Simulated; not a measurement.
# TmPd3Ga, a composed functional +U: a self-consistent calculation at fixed positions

Program: an electronic-structure code (development build), plane waves with its own PAW datasets. The cell is a known structure type with other elements put in, at an estimated volume. It was generated, and needn't be a real material.

## Input

Lengths are in Å, energies in eV and positions fractional. Keys for the starting density, mixing and convergence are left out.

```yaml
crystal:
  lattice:
    - [4.288769, 0.0, 0.0]
    - [0.0, 4.288769, 0.0]
    - [0.0, 0.0, 4.288769]
  atoms:
    - { symbol: Tm, position: [0.0, 0.0, 0.0] }
    - { symbol: Pd, position: [0.0, 0.5, 0.5] }
    - { symbol: Pd, position: [0.5, 0.0, 0.5] }
    - { symbol: Pd, position: [0.5, 0.5, 0.0] }
    - { symbol: Ga, position: [0.5, 0.5, 0.5] }
kpoints:
  mp_grid: { grid: [4, 4, 4], shift: [0.0, 0.0, 0.0] }
magnetization:
  spin_polarized: false
scf:
  occupations: { method: methfessel_paxton, width: 0.0173 }
hamiltonian:
  pseudopotentials: { kind: paw }
  xc: { exchange: { rpw86: 0.21, pbe: 0.79 }, correlation: pbesol }
  hubbard:
    projectors: all-electron-ortho-atomic
    sites: [{ species: Tm, l: f, u_eff: 6.94 }]
basis:
  ecutwfc: 420
```

## Result

- Free energy: -37704.1158 eV per cell, -7540.8232 eV per atom (its zero depends on the PAW datasets)
- Energy extrapolated to zero smearing: -37704.1157 eV per cell
- Valence electrons: 90
- k-points at the start of the run: 36 (the crystal's symmetry wasn't imposed)
- Spin: not polarised

Electrons near each atom are the smooth valence density's integral over a sphere (radii in Å: Tm 1.40, Pd 1.40, Ga 1.40). The spheres may overlap, only waves up to 11 Å⁻¹ are summed, and the values aren't ionic charges.

| Atom | Electrons |
|---|---|
| Tm 1 | 20.95 |
| Pd 2 | 17.83 |
| Pd 3 | 17.83 |
| Pd 4 | 17.83 |
| Ga 5 | 14.51 |

Eigenvalues of the Hubbard occupation matrices (for one spin):

- Tm 1 4f: 0.27 1.00 1.00 1.00 1.00 1.00 1.00

Long-wave Fourier components of the smooth valence density, as its integral over the cell times exp(-iG·r), in electrons:

| h k l | d, Å | Re | Im |
|---|---|---|---|
| 0 0 1 | 4.289 | -6.50 | 0.00 |
| 0 1 0 | 4.289 | -6.50 | 0.00 |
| 1 0 0 | 4.289 | -6.50 | 0.00 |
| 0 1 1 | 3.033 | 13.2 | 0.00 |
| 0 1 -1 | 3.033 | 13.2 | 0.00 |
| 1 0 1 | 3.033 | 13.2 | 0.00 |
| 1 0 -1 | 3.033 | 13.2 | 0.00 |
| 1 1 0 | 3.033 | 13.2 | 0.00 |
| 1 -1 0 | 3.033 | 13.2 | 0.00 |
| 1 1 1 | 2.476 | 35.0 | 0.00 |
| 1 1 -1 | 2.476 | 35.0 | 0.00 |
| 1 -1 1 | 2.476 | 35.0 | 0.00 |
| 1 -1 -1 | 2.476 | 35.0 | 0.00 |
| 0 0 2 | 2.144 | 44.2 | 0.00 |

This state isn't known to be the ground state.
